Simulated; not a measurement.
# K3F5Sb, a composed functional: a self-consistent calculation at fixed positions

Program: an electronic-structure code (development build), plane waves with its own PAW datasets. The system is an isolated atom, molecule or cluster in a periodic box.

## Input

Lengths are in Å, energies in eV and positions fractional. Keys for the starting density, mixing and convergence are left out.

```yaml
crystal:
  lattice:
    - [13.320897, 0.0, 0.0]
    - [0.0, 12.778914, 0.0]
    - [0.0, 0.0, 11.768194]
  atoms:
    - { symbol: K, position: [0.309620629, 0.408340249, 0.432796869] }
    - { symbol: F, position: [0.419808363, 0.567234413, 0.350472172] }
    - { symbol: F, position: [0.31644548, 0.595222868, 0.558130469] }
    - { symbol: F, position: [0.492667316, 0.523271024, 0.535782662] }
    - { symbol: K, position: [0.545203168, 0.322752361, 0.596700455] }
    - { symbol: Sb, position: [0.447217356, 0.653509846, 0.495640902] }
    - { symbol: K, position: [0.690379371, 0.587950609, 0.647750334] }
    - { symbol: F, position: [0.49568452, 0.677247639, 0.649527828] }
    - { symbol: F, position: [0.599362749, 0.659294265, 0.458029145] }
kpoints:
  mp_grid: { grid: [1, 1, 1], shift: [0, 0, 0] }
magnetization:
  spin_polarized: false
scf:
  occupations: { method: fermi_dirac }
hamiltonian:
  pseudopotentials: { kind: paw }
  xc: { exchange: pbesol, correlation: pbesol, exx: { coeff: 0.125 } }
total_charge: -1
basis:
  ecutwfc: 420
```

## Result

- Free energy: -14991.8038 eV per cell, -1665.7560 eV per atom (its zero depends on the PAW datasets)
- Valence electrons: 78
- k-points at the start of the run: 1
- Spin: not polarised

Electrons near each atom are the smooth valence density's integral over a sphere (radii in Å: K 1.40, F 0.96, Sb 1.40). The spheres may overlap, only waves up to 11 Å⁻¹ are summed, and the values aren't ionic charges.

| Atom | Electrons |
|---|---|
| K 1 | 7.80 |
| F 2 | 6.72 |
| F 3 | 6.72 |
| F 4 | 6.82 |
| K 5 | 7.80 |
| Sb 6 | 13.74 |
| K 7 | 7.79 |
| F 8 | 6.76 |
| F 9 | 6.72 |

Long-wave Fourier components of the smooth valence density, as its integral over the cell times exp(-iG·r), in electrons:

| h k l | d, Å | Re | Im |
|---|---|---|---|
| 1 0 0 | 13.321 | -57.2 | -8.53 |
| 0 1 0 | 12.779 | -52.4 | 24.0 |
| 0 0 1 | 11.768 | -62.6 | 10.0 |
| 1 1 0 | 9.222 | 36.6 | -12.0 |
| 1 -1 0 | 9.222 | 37.2 | 27.9 |
| 1 0 1 | 8.819 | 37.0 | 2.47 |
| 1 0 -1 | 8.819 | 56.0 | 16.3 |
| 0 1 1 | 8.657 | 38.8 | -24.0 |
| 0 1 -1 | 8.657 | 45.4 | -15.1 |
| 1 1 1 | 7.259 | -22.3 | 11.1 |
| 1 1 -1 | 7.259 | -38.5 | 5.00 |
| 1 -1 1 | 7.259 | -22.2 | -23.6 |
| 1 -1 -1 | 7.259 | -37.3 | -25.9 |
| 2 0 0 | 6.660 | 20.3 | 9.34 |

This state isn't known to be the ground state.
